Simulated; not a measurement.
# PdPtF6, PBE: a self-consistent calculation at fixed positions

Program: an electronic-structure code (development build), plane waves with its own PAW datasets. The cell is strained, with displaced atoms. It was generated, and needn't be a real material.

## Input

Lengths are in Å, energies in eV and positions fractional. Keys for the starting density, mixing and convergence are left out.

```yaml
crystal:
  lattice:
    - [5.018461, 0.097962, -0.031393]
    - [-2.424393, 4.31685, -0.019836]
    - [-0.086293, -2.949413, 4.727722]
  atoms:
    - { symbol: Pd, position: [0.984919, 0.993574, 0.993089] }
    - { symbol: Pt, position: [0.474515, 0.990182, 0.484552] }
    - { symbol: F, position: [0.256559, 0.159921, 0.737366] }
    - { symbol: F, position: [0.565998, 0.844007, 0.750155] }
    - { symbol: F, position: [0.884655, 0.460138, 0.736678] }
    - { symbol: F, position: [0.722076, 0.830163, 0.25276] }
    - { symbol: F, position: [0.438201, 0.150204, 0.272165] }
    - { symbol: F, position: [0.113099, 0.546124, 0.269467] }
kpoints:
  mp_grid: { grid: [4, 5, 4], shift: [0.5, 0.0, 0.0] }
magnetization:
  spin_polarized: false
scf:
  occupations: { method: fermi_dirac }
  lower_state_search: "off"
hamiltonian:
  pseudopotentials: { kind: paw }
  xc: pbe
basis:
  ecutwfc: 420
```

## Result

- Free energy: -24338.0910 eV per cell, -3042.2614 eV per atom (its zero depends on the PAW datasets)
- Energy extrapolated to zero smearing: -24337.9615 eV per cell
- Valence electrons: 78
- k-points at the start of the run: 40
- Spin: not polarised

Electrons near each atom are the smooth valence density's integral over a sphere (radii in Å: Pd 1.40, Pt 1.40, F 0.96). The spheres may overlap, only waves up to 11 Å⁻¹ are summed, and the values aren't ionic charges.

| Atom | Electrons |
|---|---|
| Pd 1 | 17.01 |
| Pt 2 | 18.06 |
| F 3 | 6.70 |
| F 4 | 6.69 |
| F 5 | 6.69 |
| F 6 | 6.68 |
| F 7 | 6.84 |
| F 8 | 6.80 |

Long-wave Fourier components of the smooth valence density, as the integral over the cell of the density times exp(-iG·r), in electrons:

| h k l | d, Å | Re | Im |
|---|---|---|---|
| 0 0 1 | 4.703 | -2.14 | -0.58 |
| 1 0 0 | 4.198 | -2.59 | -0.63 |
| 0 1 -1 | 4.187 | -2.71 | 1.27 |
| 1 -1 0 | 4.096 | -2.98 | -0.36 |
| 1 0 -1 | 3.780 | 26.2 | 1.55 |
| 0 1 0 | 3.684 | 26.8 | 1.85 |
| 1 -1 1 | 3.654 | 26.4 | 5.26 |
| 0 1 -2 | 2.765 | 19.5 | -2.59 |
| 1 0 1 | 2.733 | 19.3 | 5.30 |
| 1 -1 -1 | 2.725 | 20.4 | 0.33 |
| 1 1 -1 | 2.560 | 3.20 | 1.40 |
| 2 -1 0 | 2.508 | 6.05 | 2.99 |
| 1 -2 1 | 2.475 | 4.27 | 2.39 |
| 1 0 -2 | 2.400 | 2.77 | 1.05 |

This state isn't known to be the ground state.
